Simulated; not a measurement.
# Ca2Ni2N2, PBE: a self-consistent calculation at fixed positions

Program: an electronic-structure code (development build), plane waves with its own PAW datasets. The cell is strained, with displaced atoms. It was generated, and needn't be a real material.

## Input

Lengths are in Å, energies in eV and positions fractional. Keys for the starting density, mixing and convergence are left out.

```yaml
crystal:
  lattice:
    - [3.535656, -0.011399, -0.006728]
    - [-0.011399, 3.531744, 0.017096]
    - [-0.01317, 0.033466, 6.908271]
  atoms:
    - { symbol: Ca, position: [0.965785, 0.976387, 0.236715] }
    - { symbol: Ca, position: [0.030836, 0.000344, 0.748466] }
    - { symbol: Ni, position: [0.49769, 0.482795, 0.996909] }
    - { symbol: Ni, position: [0.549436, 0.467103, 0.506553] }
    - { symbol: "N", position: [0.044034, 0.548058, 0.017828] }
    - { symbol: "N", position: [0.503994, 0.999031, 0.492556] }
kpoints:
  mp_grid: { grid: [5, 5, 3], shift: [0.0, 0.5, 0.0] }
magnetization:
  spin_polarized: false
scf:
  occupations: { method: gaussian, width: 0.2416 }
  lower_state_search: "off"
hamiltonian:
  pseudopotentials: { kind: paw }
  xc: pbe
basis:
  ecutwfc: 420
```

## Result

- Free energy: -16084.0112 eV per cell, -2680.6685 eV per atom (its zero depends on the PAW datasets)
- Energy extrapolated to zero smearing: -16083.9512 eV per cell
- Valence electrons: 66
- k-points at the start of the run: 38
- Spin: not polarised

Electrons near each atom are the smooth valence density's integral over a sphere (radii in Å: Ca 1.40, Ni 1.38, N 1.02). The spheres may overlap, only waves up to 11 Å⁻¹ are summed, and the values aren't ionic charges.

| Atom | Electrons |
|---|---|
| Ca 1 | 8.73 |
| Ca 2 | 8.62 |
| Ni 3 | 18.53 |
| Ni 4 | 18.49 |
| N 5 | 5.09 |
| N 6 | 5.03 |

Long-wave Fourier components of the smooth valence density, as its integral over the cell times exp(-iG·r), in electrons:

| h k l | d, Å | Re | Im |
|---|---|---|---|
| 0 0 1 | 6.908 | 0.63 | 0.31 |
| 1 0 0 | 3.536 | -16.0 | 3.44 |
| 0 1 0 | 3.532 | -15.8 | -2.50 |
| 0 0 2 | 3.454 | 23.8 | -2.30 |
| 0 1 1 | 3.157 | -5.56 | 1.92 |
| 1 0 -1 | 3.152 | 4.57 | -4.40 |
| 1 0 1 | 3.143 | 8.77 | -6.45 |
| 0 1 -1 | 3.132 | -7.82 | 3.02 |
| 1 -1 0 | 2.507 | 26.7 | -7.86 |
| 1 1 0 | 2.491 | 28.3 | 2.64 |
| 0 1 2 | 2.481 | -33.0 | -3.12 |
| 1 0 -2 | 2.475 | -33.3 | 3.99 |
| 1 0 2 | 2.466 | -32.6 | 1.48 |
| 0 1 -2 | 2.458 | -33.0 | -4.16 |

This state isn't known to be the ground state.
